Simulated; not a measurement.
# Sc4F4, Hartree-Fock: a self-consistent calculation at fixed positions

Program: an electronic-structure code (development build), plane waves with its own PAW datasets. The cell is a known structure type with other elements put in, at an estimated volume. It was generated, and needn't be a real material.

## Input

Lengths are in Å, energies in eV and positions fractional. Keys for the starting density, mixing and convergence are left out.

```yaml
crystal:
  lattice:
    - [3.503355, 0.0, 0.0]
    - [-1.751677, 3.033997, 0.0]
    - [0.0, 0.0, 11.717739]
  atoms:
    - { symbol: Sc, position: [0.33333, 0.66667, 0.125] }
    - { symbol: Sc, position: [0.66666, 0.33333, 0.625] }
    - { symbol: Sc, position: [0.33333, 0.66667, 0.375] }
    - { symbol: Sc, position: [0.66667, 0.33334, 0.875] }
    - { symbol: F, position: [0.0, 0.0, 0.0] }
    - { symbol: F, position: [0.0, 0.0, 0.5] }
    - { symbol: F, position: [0.66667, 0.33333, 0.25] }
    - { symbol: F, position: [0.33334, 0.66667, 0.75] }
kpoints:
  mp_grid: { grid: [4, 4, 1], shift: [0, 0, 0] }
magnetization:
  spin_polarized: false
scf:
  occupations: { method: fermi_dirac }
hamiltonian:
  pseudopotentials: { kind: paw }
  xc: hf
basis:
  ecutwfc: 420
```

## Result

The hybrid ran on the mesh above. Its free energy and density were then corrected to a 6×6×2 mesh, by adding the change that a PBE run showed between the two meshes.

- Free energy: -11653.4413 eV per cell, -1456.6802 eV per atom (its zero depends on the PAW datasets)
- Valence electrons: 72
- k-points at the start of the run: 4
- Spin: not polarised

Electrons near each atom are the smooth valence density's integral over a sphere (radii in Å: Sc 1.40, F 0.96). The spheres may overlap, only waves up to 11 Å⁻¹ are summed, and the values aren't ionic charges.

| Atom | Electrons |
|---|---|
| Sc 1 | 9.37 |
| Sc 2 | 9.37 |
| Sc 3 | 9.37 |
| Sc 4 | 9.37 |
| F 5 | 6.84 |
| F 6 | 6.84 |
| F 7 | 6.84 |
| F 8 | 6.84 |

Long-wave Fourier components of the smooth valence density, as its integral over the cell times exp(-iG·r), in electrons:

| h k l | d, Å | Re | Im |
|---|---|---|---|
| 0 0 2 | 5.859 | -0.17 | 0.00 |
| 0 1 0 | 3.034 | -7.51 | 0.00 |
| 1 0 0 | 3.034 | -7.51 | 0.00 |
| 1 -1 0 | 3.034 | -7.51 | 0.00 |
| 0 1 1 | 2.937 | 5.90 | 0.00 |
| 0 1 -1 | 2.937 | -5.90 | 0.00 |
| 1 0 1 | 2.937 | -5.90 | 0.00 |
| 1 0 -1 | 2.937 | 5.90 | 0.00 |
| 1 -1 1 | 2.937 | 5.90 | 0.00 |
| 1 -1 -1 | 2.937 | -5.90 | 0.00 |
| 0 0 4 | 2.929 | -1.98 | 0.00 |
| 0 1 2 | 2.694 | 15.8 | 0.00 |
| 0 1 -2 | 2.694 | 15.8 | 0.00 |
| 1 0 2 | 2.694 | 15.8 | 0.00 |

This state isn't known to be the ground state.
